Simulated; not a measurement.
# Rb2Cu2O4, PBE: a self-consistent calculation at fixed positions

Program: an electronic-structure code (development build), plane waves with its own PAW datasets. The cell is a known structure type with other elements put in, then strained and with its atoms displaced. It was generated, and needn't be a real material.

## Input

Lengths are in Å, energies in eV and positions fractional. Keys for the starting density, mixing and convergence are left out.

```yaml
crystal:
  lattice:
    - [4.573308, -0.028241, -0.077564]
    - [2.324621, -5.943002, -0.121706]
    - [0.0962, -0.076502, -5.576736]
  atoms:
    - { symbol: Rb, position: [0.276933, 0.38958, 0.762782] }
    - { symbol: Rb, position: [0.700336, 0.612054, 0.247193] }
    - { symbol: Cu, position: [0.02296, 0.995935, 0.744252] }
    - { symbol: Cu, position: [0.996625, 0.992031, 0.247212] }
    - { symbol: O, position: [0.103019, 0.780463, 0.978213] }
    - { symbol: O, position: [0.875814, 0.216727, 0.502865] }
    - { symbol: O, position: [0.863001, 0.21198, 0.993132] }
    - { symbol: O, position: [0.089213, 0.79201, 0.490055] }
kpoints:
  mp_grid: { grid: [4, 3, 3], shift: [0.5, 0.0, 0.0] }
magnetization:
  spin_polarized: false
scf:
  occupations: { method: fermi_dirac }
  lower_state_search: "off"
hamiltonian:
  pseudopotentials: { kind: paw }
  xc: pbe
basis:
  ecutwfc: 420
```

## Result

- Free energy: -22052.2514 eV per cell, -2756.5314 eV per atom (its zero depends on the PAW datasets)
- Energy extrapolated to zero smearing: -22052.2427 eV per cell
- Valence electrons: 80
- k-points at the start of the run: 18
- Spin: not polarised

Electrons near each atom are the smooth valence density's integral over a sphere (radii in Å: Rb 1.40, Cu 1.40, O 0.95). The spheres may overlap, only waves up to 11 Å⁻¹ are summed, and the values aren't ionic charges.

| Atom | Electrons |
|---|---|
| Rb 1 | 7.52 |
| Rb 2 | 7.52 |
| Cu 3 | 19.55 |
| Cu 4 | 19.35 |
| O 5 | 5.60 |
| O 6 | 5.55 |
| O 7 | 5.56 |
| O 8 | 5.63 |

Long-wave Fourier components of the smooth valence density, as the integral over the cell of the density times exp(-iG·r), in electrons:

| h k l | d, Å | Re | Im |
|---|---|---|---|
| 0 1 0 | 5.927 | 29.0 | 1.34 |
| 0 0 1 | 5.573 | 0.32 | 0.74 |
| 1 1 0 | 4.282 | 44.1 | 0.72 |
| 1 0 0 | 4.248 | 45.4 | -0.46 |
| 0 1 1 | 4.117 | 6.78 | -0.04 |
| 0 1 -1 | 4.006 | -8.52 | -0.23 |
| 1 1 1 | 3.466 | -6.30 | 0.58 |
| 1 0 1 | 3.414 | 11.0 | 0.71 |
| 1 0 -1 | 3.344 | -12.6 | -1.22 |
| 1 1 -1 | 3.329 | 5.56 | 0.84 |
| 1 2 0 | 3.007 | 29.2 | 0.19 |
| 1 -1 0 | 2.972 | 26.8 | -3.19 |
| 0 2 0 | 2.963 | 13.7 | 2.20 |
| 0 0 2 | 2.786 | -18.3 | 0.90 |

This state isn't known to be the ground state.
